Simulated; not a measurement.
# Lu2Sr2Cu2S6, PBE: a self-consistent calculation at fixed positions

Program: an electronic-structure code (development build), plane waves with its own PAW datasets. The cell is strained, with displaced atoms. It was generated, and needn't be a real material.

## Input

Lengths are in Å, energies in eV and positions fractional. Keys for the starting density, mixing and convergence are left out.

```yaml
crystal:
  lattice:
    - [3.90124, -0.009506, 0.00365]
    - [1.966359, -6.442144, 0.000575]
    - [-0.009351, -0.001934, -9.94516]
  atoms:
    - { symbol: Lu, position: [0.959925, 0.013512, 0.005296] }
    - { symbol: Lu, position: [0.05567, 0.976144, 0.518663] }
    - { symbol: Sr, position: [0.70273, 0.517642, 0.753225] }
    - { symbol: Sr, position: [0.162195, 0.525652, 0.250429] }
    - { symbol: Cu, position: [0.504375, 0.064538, 0.793777] }
    - { symbol: Cu, position: [0.491806, 0.961317, 0.256696] }
    - { symbol: S, position: [0.370276, 0.258574, 0.959525] }
    - { symbol: S, position: [0.659199, 0.745866, 0.444124] }
    - { symbol: S, position: [0.598123, 0.69374, 0.086096] }
    - { symbol: S, position: [0.319105, 0.298007, 0.560001] }
    - { symbol: S, position: [0.178611, 0.827477, 0.760061] }
    - { symbol: S, position: [0.943374, 0.128819, 0.274067] }
kpoints:
  mp_grid: { grid: [5, 3, 2], shift: [0.0, 0.0, 0.5] }
magnetization:
  spin_polarized: false
scf:
  occupations: { method: fermi_dirac }
  lower_state_search: "off"
hamiltonian:
  pseudopotentials: { kind: paw }
  xc: pbe
basis:
  ecutwfc: 420
```

## Result

- Free energy: -55233.3452 eV per cell, -4602.7788 eV per atom (its zero depends on the PAW datasets)
- Energy extrapolated to zero smearing: -55233.3451 eV per cell
- Valence electrons: 144
- k-points at the start of the run: 15
- Spin: not polarised

Electrons near each atom are the smooth valence density's integral over a sphere (radii in Å: Lu 1.40, Sr 1.40, Cu 1.40, S 1.32). The spheres may overlap, only waves up to 11 Å⁻¹ are summed, and the values aren't ionic charges.

| Atom | Electrons |
|---|---|
| Lu 1 | 22.97 |
| Lu 2 | 22.98 |
| Sr 3 | 8.11 |
| Sr 4 | 8.09 |
| Cu 5 | 18.83 |
| Cu 6 | 18.97 |
| S 7 | 5.64 |
| S 8 | 5.53 |
| S 9 | 5.41 |
| S 10 | 5.29 |
| S 11 | 5.57 |
| S 12 | 5.60 |

Long-wave Fourier components of the smooth valence density, as its integral over the cell times exp(-iG·r), in electrons:

| h k l | d, Å | Re | Im |
|---|---|---|---|
| 0 0 1 | 9.945 | 3.75 | -0.03 |
| 0 1 0 | 6.437 | 64.5 | 1.63 |
| 0 1 1 | 5.405 | 13.1 | -7.69 |
| 0 1 -1 | 5.403 | -6.71 | -6.71 |
| 0 0 2 | 4.973 | 0.22 | 4.18 |
| 0 1 2 | 3.936 | 20.1 | 4.85 |
| 0 1 -2 | 3.934 | 12.2 | -6.82 |
| 1 1 0 | 3.739 | 4.72 | -1.20 |
| 1 0 0 | 3.728 | 2.20 | -4.34 |
| 1 1 -1 | 3.502 | 3.72 | 1.87 |
| 1 1 1 | 3.498 | -6.19 | 14.3 |
| 1 0 -1 | 3.493 | -2.73 | 13.6 |
| 1 0 1 | 3.489 | -7.13 | 7.17 |
| 0 0 3 | 3.315 | -8.58 | 8.15 |

This state isn't known to be the ground state.
